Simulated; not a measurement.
# LiBa2OsO6, a composed functional: a self-consistent calculation at fixed positions

Program: an electronic-structure code (development build), plane waves with its own PAW datasets. The cell is strained, with displaced atoms. It was generated, and needn't be a real material.

## Input

Lengths are in Å, energies in eV and positions fractional. Keys for the starting density, mixing and convergence are left out.

```yaml
crystal:
  lattice:
    - [0.135043, 4.400347, 4.398757]
    - [4.155685, 0.217902, 4.315898]
    - [4.002065, 4.163868, 0.371522]
  atoms:
    - { symbol: Li, position: [0.505578, 0.500045, 0.48922] }
    - { symbol: Ba, position: [0.263735, 0.239844, 0.213523] }
    - { symbol: Ba, position: [0.812811, 0.705741, 0.731662] }
    - { symbol: Os, position: [0.996723, 0.973831, 0.002855] }
    - { symbol: O, position: [0.764048, 0.22841, 0.219478] }
    - { symbol: O, position: [0.249121, 0.741468, 0.235449] }
    - { symbol: O, position: [0.238711, 0.76203, 0.781499] }
    - { symbol: O, position: [0.789492, 0.200177, 0.761716] }
    - { symbol: O, position: [0.221413, 0.223922, 0.781793] }
    - { symbol: O, position: [0.752519, 0.76401, 0.262703] }
kpoints:
  mp_grid: { grid: [4, 4, 4], shift: [0.5, 0.5, 0.0] }
magnetization:
  spin_polarized: false
scf:
  occupations: { method: fermi_dirac }
  lower_state_search: "off"
hamiltonian:
  pseudopotentials: { kind: paw }
  xc: { exchange: { rpbe: 0.85, pbe: 0.15 }, correlation: pbesol }
basis:
  ecutwfc: 420
```

## Result

- Free energy: -26979.2014 eV per cell, -2697.9201 eV per atom (its zero depends on the PAW datasets)
- Energy extrapolated to zero smearing: -26979.1218 eV per cell
- Valence electrons: 75
- k-points at the start of the run: 32
- Spin: not polarised

Electrons near each atom are the smooth valence density's integral over a sphere (radii in Å: Li 1.40, Ba 1.40, Os 1.40, O 0.95). The spheres may overlap, only waves up to 11 Å⁻¹ are summed, and the values aren't ionic charges.

| Atom | Electrons |
|---|---|
| Li 1 | 2.87 |
| Ba 2 | 7.39 |
| Ba 3 | 7.43 |
| Os 4 | 16.17 |
| O 5 | 5.69 |
| O 6 | 5.64 |
| O 7 | 5.82 |
| O 8 | 5.72 |
| O 9 | 5.66 |
| O 10 | 5.70 |

Long-wave Fourier components of the smooth valence density, as its integral over the cell times exp(-iG·r), in electrons:

| h k l | d, Å | Re | Im |
|---|---|---|---|
| 1 1 1 | 5.023 | 13.7 | 1.71 |
| 1 0 0 | 4.806 | 15.1 | -0.22 |
| 0 1 0 | 4.696 | 12.2 | 2.04 |
| 0 0 1 | 4.462 | 13.7 | -0.40 |
| 1 0 1 | 4.154 | 13.4 | 1.27 |
| 1 1 0 | 4.145 | 13.1 | 2.41 |
| 0 1 1 | 4.004 | 13.9 | -1.10 |
| 2 1 1 | 3.108 | 8.95 | 0.70 |
| 1 2 1 | 2.988 | 8.25 | 6.45 |
| 1 -1 0 | 2.898 | 7.95 | -0.48 |
| 1 1 2 | 2.868 | 8.06 | 0.93 |
| 0 1 -1 | 2.787 | 7.55 | -1.34 |
| 1 0 -1 | 2.783 | 7.32 | -5.18 |
| 2 2 1 | 2.622 | 5.72 | 2.57 |

This state isn't known to be the ground state.
